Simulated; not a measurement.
# Cu2GaRbS4, r2SCAN0: a self-consistent calculation at fixed positions

Program: an electronic-structure code (development build), plane waves with its own PAW datasets. The cell is a known structure type with other elements put in, at an estimated volume. It was generated, and needn't be a real material.

## Input

Lengths are in Å, energies in eV and positions fractional. Keys for the starting density, mixing and convergence are left out.

```yaml
crystal:
  lattice:
    - [0.0, 5.659576, 0.0]
    - [5.659576, 0.0, 0.0]
    - [2.829788, 2.829788, -5.586808]
  atoms:
    - { symbol: Cu, position: [0.75, 0.25, 0.5] }
    - { symbol: Cu, position: [0.25, 0.75, 0.5] }
    - { symbol: Ga, position: [0.0, 0.0, 0.0] }
    - { symbol: Rb, position: [0.5, 0.5, 0.0] }
    - { symbol: S, position: [0.62745, 0.62745, 0.25288] }
    - { symbol: S, position: [0.37255, 0.88033, 0.74712] }
    - { symbol: S, position: [0.11967, 0.11967, 0.25288] }
    - { symbol: S, position: [0.88033, 0.37255, 0.74712] }
kpoints:
  mp_grid: { grid: [2, 2, 2], shift: [0, 0, 0] }
magnetization:
  spin_polarized: false
scf:
  occupations: { method: fermi_dirac }
hamiltonian:
  pseudopotentials: { kind: paw }
  xc: r2scan0
basis:
  ecutwfc: 500
```

## Result

The hybrid ran on the mesh above. Its free energy and density were then corrected to a 4×4×3 mesh, by adding the change that an r2SCAN run showed between the two meshes.

- Free energy: -23945.9144 eV per cell, -2993.2393 eV per atom (its zero depends on the PAW datasets)
- Valence electrons: 84
- k-points at the start of the run: 4
- Spin: not polarised

Electrons near each atom are the smooth valence density's integral over a sphere (radii in Å: Cu 1.40, Ga 1.40, Rb 1.40, S 1.32). The spheres may overlap, only waves up to 11 Å⁻¹ are summed, and the values aren't ionic charges.

| Atom | Electrons |
|---|---|
| Cu 1 | 18.30 |
| Cu 2 | 18.30 |
| Ga 3 | 11.84 |
| Rb 4 | 7.85 |
| S 5 | 5.35 |
| S 6 | 5.35 |
| S 7 | 5.35 |
| S 8 | 5.35 |

Long-wave Fourier components of the smooth valence density, as its integral over the cell times exp(-iG·r), in electrons:

| h k l | d, Å | Re | Im |
|---|---|---|---|
| 0 0 1 | 5.587 | -16.9 | 0.00 |
| 0 1 0 | 5.049 | 4.77 | 0.00 |
| 0 1 1 | 5.049 | 4.77 | 0.00 |
| 1 0 0 | 5.049 | 4.77 | 0.00 |
| 1 0 1 | 5.049 | 4.77 | 0.00 |
| 1 1 1 | 4.002 | -16.5 | 0.00 |
| 1 -1 0 | 4.002 | -16.5 | 0.00 |
| 1 1 0 | 3.253 | 44.1 | -12.0 |
| 1 1 2 | 3.253 | 44.1 | 12.0 |
| 1 -1 1 | 3.253 | 44.1 | -12.0 |
| 1 -1 -1 | 3.253 | 44.1 | 12.0 |
| 0 1 2 | 3.111 | 4.51 | 0.00 |
| 0 1 -1 | 3.111 | 4.51 | 0.00 |
| 1 0 2 | 3.111 | 4.51 | 0.00 |

This state isn't known to be the ground state.
